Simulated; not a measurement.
# Ca4V2, r2SCAN +U: a self-consistent calculation at fixed positions

Program: an electronic-structure code (development build), plane waves with its own PAW datasets. The cell is a known structure type with other elements put in, then strained and with its atoms displaced. It was generated, and needn't be a real material.

## Input

Lengths are in Å, energies in eV and positions fractional. Keys for the starting density, mixing and convergence are left out.

```yaml
crystal:
  lattice:
    - [-0.019795, 4.435847, 0.015724]
    - [4.409391, -0.019795, -0.077479]
    - [2.330552, 2.180475, -7.741047]
  atoms:
    - { symbol: Ca, position: [0.478019, 0.016189, 0.007706] }
    - { symbol: Ca, position: [0.963995, 0.512092, 0.010662] }
    - { symbol: Ca, position: [0.353609, 0.315405, 0.334105] }
    - { symbol: Ca, position: [0.648997, 0.639766, 0.664435] }
    - { symbol: V, position: [0.129643, 0.111463, 0.704719] }
    - { symbol: V, position: [0.865561, 0.866767, 0.28396] }
kpoints:
  mp_grid: { grid: [4, 4, 3], shift: [0.0, 0.0, 0.5] }
magnetization:
  spin_polarized: false
scf:
  occupations: { method: gaussian, width: 0.0351 }
  lower_state_search: "off"
hamiltonian:
  pseudopotentials: { kind: paw }
  xc: r2scan
  hubbard: { projectors: atomic, sites: [{ species: V, l: d, u_eff: 1.44 }] }
basis:
  ecutwfc: 500
```

## Result

- Free energy: -13109.8925 eV per cell, -2184.9821 eV per atom (its zero depends on the PAW datasets)
- Energy extrapolated to zero smearing: -13109.8917 eV per cell
- Valence electrons: 66
- k-points at the start of the run: 26
- Spin: not polarised

Electrons near each atom are the smooth valence density's integral over a sphere (radii in Å: Ca 1.40, V 1.40). The spheres may overlap, only waves up to 11 Å⁻¹ are summed, and the values aren't ionic charges.

| Atom | Electrons |
|---|---|
| Ca 1 | 8.65 |
| Ca 2 | 8.66 |
| Ca 3 | 8.57 |
| Ca 4 | 8.53 |
| V 5 | 11.82 |
| V 6 | 11.88 |

Eigenvalues of the Hubbard occupation matrices (for one spin):

- V 5 3d: 0.09 0.14 0.24 0.82 0.87
- V 6 3d: 0.11 0.18 0.22 0.83 0.86

Long-wave Fourier components of the smooth valence density, as its integral over the cell times exp(-iG·r), in electrons:

| h k l | d, Å | Re | Im |
|---|---|---|---|
| 0 0 1 | 7.707 | 2.85 | -1.31 |
| 0 1 1 | 4.277 | 3.47 | 0.04 |
| 1 0 0 | 4.270 | 5.08 | 0.92 |
| 1 0 1 | 4.255 | 5.62 | 1.12 |
| 0 1 0 | 4.199 | 7.21 | -0.24 |
| 0 0 2 | 3.853 | -10.2 | -2.83 |
| 0 1 2 | 3.405 | -4.98 | -0.48 |
| 1 0 -1 | 3.369 | -3.70 | 0.79 |
| 1 0 2 | 3.346 | -4.71 | -1.17 |
| 0 1 -1 | 3.288 | -3.01 | 0.86 |
| 1 -1 0 | 3.140 | 17.2 | -5.58 |
| 1 1 1 | 3.113 | 16.2 | 3.07 |
| 1 -1 -1 | 2.939 | -19.8 | -2.35 |
| 1 1 2 | 2.906 | -24.7 | -1.88 |

This state isn't known to be the ground state.
